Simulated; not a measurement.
# Ru2As4, PBE: a self-consistent calculation at fixed positions

Program: an electronic-structure code (development build), plane waves with its own PAW datasets. The cell is strained, with displaced atoms. It was generated, and needn't be a real material.

## Input

Lengths are in Å, energies in eV and positions fractional. Keys for the starting density, mixing and convergence are left out.

```yaml
crystal:
  lattice:
    - [5.440425, -0.083303, 0.104494]
    - [-0.094898, 6.399861, 0.039627]
    - [0.057147, 0.019024, 2.997586]
  atoms:
    - { symbol: Ru, position: [0.985865, 0.994677, 0.085159] }
    - { symbol: Ru, position: [0.475042, 0.522322, 0.517002] }
    - { symbol: As, position: [0.173086, 0.395762, 0.001979] }
    - { symbol: As, position: [0.84935, 0.640989, 0.039273] }
    - { symbol: As, position: [0.620508, 0.126128, 0.47754] }
    - { symbol: As, position: [0.303987, 0.838774, 0.46448] }
kpoints:
  mp_grid: { grid: [4, 3, 6], shift: [0.0, 0.0, 0.5] }
magnetization:
  spin_polarized: false
scf:
  occupations: { method: fermi_dirac, width: 0.0541 }
hamiltonian:
  pseudopotentials: { kind: paw }
  xc: pbe
basis:
  ecutwfc: 420
```

## Result

- Free energy: -31182.7002 eV per cell, -5197.1167 eV per atom (its zero depends on the PAW datasets)
- Energy extrapolated to zero smearing: -31182.6988 eV per cell
- Valence electrons: 92
- k-points at the start of the run: 36
- Spin: not polarised

Electrons near each atom are the smooth valence density's integral over a sphere (radii in Å: Ru 1.40, As 1.40). The spheres may overlap, only waves up to 11 Å⁻¹ are summed, and the values aren't ionic charges.

| Atom | Electrons |
|---|---|
| Ru 1 | 15.29 |
| Ru 2 | 15.56 |
| As 3 | 14.42 |
| As 4 | 14.27 |
| As 5 | 14.06 |
| As 6 | 14.46 |

Long-wave Fourier components of the smooth valence density, as its integral over the cell times exp(-iG·r), in electrons:

| h k l | d, Å | Re | Im |
|---|---|---|---|
| 0 1 0 | 6.397 | -2.46 | 6.52 |
| 1 0 0 | 5.436 | -0.02 | -5.22 |
| 1 -1 0 | 4.206 | 5.46 | 1.53 |
| 1 1 0 | 4.081 | 8.59 | 8.48 |
| 0 2 0 | 3.199 | 15.8 | -3.26 |
| 0 0 1 | 2.996 | -1.28 | -10.1 |
| 1 -2 0 | 2.794 | -27.9 | -6.51 |
| 0 1 1 | 2.727 | -5.78 | -6.70 |
| 1 2 0 | 2.721 | 31.1 | 5.44 |
| 2 0 0 | 2.718 | 1.82 | 2.02 |
| 0 1 -1 | 2.699 | -10.9 | 5.09 |
| 1 0 1 | 2.667 | 36.3 | -1.75 |
| 1 0 -1 | 2.582 | 32.8 | 8.12 |
| 2 -1 0 | 2.529 | 25.1 | 0.03 |

This state isn't known to be the ground state.
